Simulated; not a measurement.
# OsO6TeBa2, a composed functional: a self-consistent calculation at fixed positions

Program: an electronic-structure code (development build), plane waves with its own PAW datasets. The cell is a known structure type with other elements put in, at an estimated volume. It was generated, and needn't be a real material.

## Input

Lengths are in Å, energies in eV and positions fractional. Keys for the starting density, mixing and convergence are left out.

```yaml
crystal:
  lattice:
    - [0.0, 5.670647, 0.0]
    - [5.670647, 0.0, 0.0]
    - [2.835323, 2.835323, -4.383408]
  atoms:
    - { symbol: Os, position: [0.0, 0.0, 0.0] }
    - { symbol: O, position: [0.244, 0.263, 0.0] }
    - { symbol: O, position: [0.263, 0.756, 0.0] }
    - { symbol: O, position: [0.756, 0.737, 0.0] }
    - { symbol: O, position: [0.737, 0.244, 0.0] }
    - { symbol: Te, position: [0.5, 0.5, 0.0] }
    - { symbol: O, position: [0.281, 0.281, 0.438] }
    - { symbol: O, position: [0.719, 0.719, 0.562] }
    - { symbol: Ba, position: [0.75, 0.25, 0.5] }
    - { symbol: Ba, position: [0.25, 0.75, 0.5] }
kpoints:
  mp_grid: { grid: [2, 2, 3], shift: [0, 0, 0] }
magnetization:
  spin_polarized: false
scf:
  occupations: { method: cold, width: 0.0159 }
hamiltonian:
  pseudopotentials: { kind: paw }
  xc:
    exchange: pbe
    correlation: pbe
    exx: { coeff: 0.384, omega: 0.103 }
basis:
  ecutwfc: 420
```

## Result

The hybrid ran on the mesh above. Its free energy and density were then corrected to a 4×4×4 mesh, by adding the change that a PBE run showed between the two meshes.

- Free energy: -33689.3014 eV per cell, -3368.9301 eV per atom (its zero depends on the PAW datasets)
- Valence electrons: 88
- k-points at the start of the run: 8
- Spin: not polarised

Electrons near each atom are the smooth valence density's integral over a sphere (radii in Å: Os 1.40, O 0.95, Te 1.40, Ba 1.40). The spheres may overlap, only waves up to 11 Å⁻¹ are summed, and the values aren't ionic charges.

| Atom | Electrons |
|---|---|
| Os 1 | 14.89 |
| O 2 | 5.81 |
| O 3 | 5.81 |
| O 4 | 5.81 |
| O 5 | 5.81 |
| Te 6 | 15.07 |
| O 7 | 5.77 |
| O 8 | 5.77 |
| Ba 9 | 7.36 |
| Ba 10 | 7.36 |

Long-wave Fourier components of the smooth valence density, as its integral over the cell times exp(-iG·r), in electrons:

| h k l | d, Å | Re | Im |
|---|---|---|---|
| 0 1 0 | 4.761 | -2.39 | 0.00 |
| 0 1 1 | 4.761 | -2.39 | 0.00 |
| 1 0 0 | 4.761 | -2.39 | 0.00 |
| 1 0 1 | 4.761 | -2.39 | 0.00 |
| 0 0 1 | 4.383 | 23.6 | 0.00 |
| 1 1 1 | 4.010 | 22.4 | 0.00 |
| 1 -1 0 | 4.010 | 22.4 | 0.00 |
| 1 1 0 | 2.959 | 16.1 | 0.00 |
| 1 1 2 | 2.959 | 16.1 | 0.00 |
| 1 -1 -1 | 2.959 | 16.1 | 0.00 |
| 1 -1 1 | 2.959 | 16.1 | 0.00 |
| 0 2 1 | 2.835 | 14.7 | 0.00 |
| 2 0 1 | 2.835 | 14.8 | 0.00 |
| 0 1 2 | 2.598 | 3.77 | 0.00 |

This state isn't known to be the ground state.
